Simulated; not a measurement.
# GeLu, a composed functional: a self-consistent calculation at fixed positions

Program: an electronic-structure code (development build), plane waves with its own PAW datasets. The cell is a known structure type with other elements put in, at an estimated volume. It was generated, and needn't be a real material.

## Input

Lengths are in Å, energies in eV and positions fractional. Keys for the starting density, mixing and convergence are left out.

```yaml
crystal:
  lattice:
    - [3.490187, 0.0, 0.0]
    - [0.0, 3.490187, 0.0]
    - [0.0, 0.0, 3.490187]
  atoms:
    - { symbol: Ge, position: [0.0, 0.0, 0.0] }
    - { symbol: Lu, position: [0.5, 0.5, 0.5] }
kpoints:
  mp_grid: { grid: [5, 5, 5], shift: [0.0, 0.0, 0.0] }
magnetization:
  spin_polarized: false
scf:
  occupations: { method: fermi_dirac, width: 0.0264 }
  lower_state_search: "off"
hamiltonian:
  pseudopotentials: { kind: paw }
  xc: { exchange: { rpbe: 0.28, rpw86: 0.72 }, correlation: pbe }
basis:
  ecutwfc: 420
```

## Result

- Free energy: -19106.5430 eV per cell, -9553.2715 eV per atom (its zero depends on the PAW datasets)
- Energy extrapolated to zero smearing: -19106.5391 eV per cell
- Valence electrons: 39
- k-points at the start of the run: 10
- Spin: not polarised

Electrons near each atom are the smooth valence density's integral over a sphere (radii in Å: Ge 1.40, Lu 1.40). The spheres may overlap, only waves up to 11 Å⁻¹ are summed, and the values aren't ionic charges.

| Atom | Electrons |
|---|---|
| Ge 1 | 12.95 |
| Lu 2 | 22.83 |

Long-wave Fourier components of the smooth valence density, as the integral over the cell of the density times exp(-iG·r), in electrons:

| h k l | d, Å | Re | Im |
|---|---|---|---|
| 0 0 1 | 3.490 | -8.05 | 0.00 |
| 0 1 0 | 3.490 | -8.05 | 0.00 |
| 1 0 0 | 3.490 | -8.05 | 0.00 |
| 0 1 1 | 2.468 | 23.6 | 0.00 |
| 0 1 -1 | 2.468 | 23.6 | 0.00 |
| 1 0 1 | 2.468 | 23.6 | 0.00 |
| 1 0 -1 | 2.468 | 23.6 | 0.00 |
| 1 1 0 | 2.468 | 23.6 | 0.00 |
| 1 -1 0 | 2.468 | 23.6 | 0.00 |
| 1 1 1 | 2.015 | -5.41 | 0.00 |
| 1 1 -1 | 2.015 | -5.41 | 0.00 |
| 1 -1 1 | 2.015 | -5.41 | 0.00 |
| 1 -1 -1 | 2.015 | -5.41 | 0.00 |
| 0 0 2 | 1.745 | 17.2 | 0.00 |

This state isn't known to be the ground state.
